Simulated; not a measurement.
# HoRh3B, PBE: a self-consistent calculation at fixed positions

Program: an electronic-structure code (development build), plane waves with its own PAW datasets. The cell matches entry 1511183 of the Crystallography Open Database, at 1.001 times its volume per atom.

## Input

Lengths are in Å, energies in eV and positions fractional. Keys for the starting density, mixing and convergence are left out.

```yaml
crystal:
  lattice:
    - [4.15286772, 0.0, 0.0]
    - [0.0, 4.15286772, 0.0]
    - [0.0, 0.0, 4.15286772]
  atoms:
    - { symbol: Ho, position: [0.0, 0.0, 0.0], spin: 4, spin_axis: [1.0, 0.0, 0.0] }
    - { symbol: Rh, position: [0.0, 0.5, 0.5], spin: 1, spin_axis: [-0.5, 0.86602, 0.0] }
    - { symbol: Rh, position: [0.5, 0.0, 0.5], spin: 1, spin_axis: [-0.49999, -0.86603, 0.0] }
    - { symbol: Rh, position: [0.5, 0.5, 0.0], spin: 1, spin_axis: [1.0, 1.0e-05, 0.0] }
    - { symbol: B, position: [0.5, 0.5, 0.5] }
kpoints:
  mp_grid: { grid: [4, 4, 4], shift: [0.5, 0.5, 0.5] }
magnetization:
  noncollinear: true
  spin_orbit: false
scf:
  occupations: { method: cold, width: 0.02 }
hamiltonian:
  pseudopotentials: { kind: paw }
  xc: pbe
basis:
  ecutwfc: 420
```

## Result

- Free energy: -30687.3052 eV per cell, -6137.4610 eV per atom (its zero depends on the PAW datasets)
- Energy extrapolated to zero smearing: -30687.3049 eV per cell
- Valence electrons: 75
- k-points at the start of the run: 8
- Spin: spinor wavefunctions
- Total spin moment of the cell: about (4.2, 0.0, 0.0) μB

Electrons near each atom are the smooth valence density's integral over a sphere (radii in Å: Ho 1.40, Rh 1.40, B 1.15). The spheres may overlap, only waves up to 11 Å⁻¹ are summed, and the values aren't ionic charges. The spin moments are the program's own, under a smooth weight round each atom that overlaps its neighbours', so an atom can show some of a neighbour's spin and they needn't add up to the total.

| Atom | Electrons | Spin moment (x, y, z), μB |
|---|---|---|
| Ho 1 | 18.98 | 3.71, 0.00, 0.00 |
| Rh 2 | 16.53 | 0.13, 0.00, 0.00 |
| Rh 3 | 16.53 | 0.12, 0.00, 0.00 |
| Rh 4 | 16.53 | 0.12, 0.00, 0.00 |
| B 5 | 3.51 | 0.02, 0.00, 0.00 |

Long-wave Fourier components of the smooth valence density, as its integral over the cell times exp(-iG·r), in electrons:

| h k l | d, Å | Re | Im |
|---|---|---|---|
| 0 0 1 | 4.153 | 1.01 | 0.00 |
| 0 1 0 | 4.153 | 1.01 | 0.00 |
| 1 0 0 | 4.153 | 1.01 | 0.00 |
| 0 1 1 | 2.937 | 4.02 | 0.00 |
| 0 1 -1 | 2.937 | 4.02 | 0.00 |
| 1 0 1 | 2.937 | 4.03 | 0.00 |
| 1 0 -1 | 2.937 | 4.03 | 0.00 |
| 1 1 0 | 2.937 | 4.03 | 0.00 |
| 1 -1 0 | 2.937 | 4.03 | 0.00 |
| 1 1 1 | 2.398 | 35.9 | 0.00 |
| 1 1 -1 | 2.398 | 35.9 | 0.00 |
| 1 -1 1 | 2.398 | 35.9 | 0.00 |
| 1 -1 -1 | 2.398 | 35.9 | 0.00 |
| 0 0 2 | 2.076 | 31.4 | 0.00 |

A later search on this cell and these settings reached a state 7.7 meV per atom lower, so the state above isn't the ground state. An open f shell has many self-consistent states, and a run often ends in a higher one.
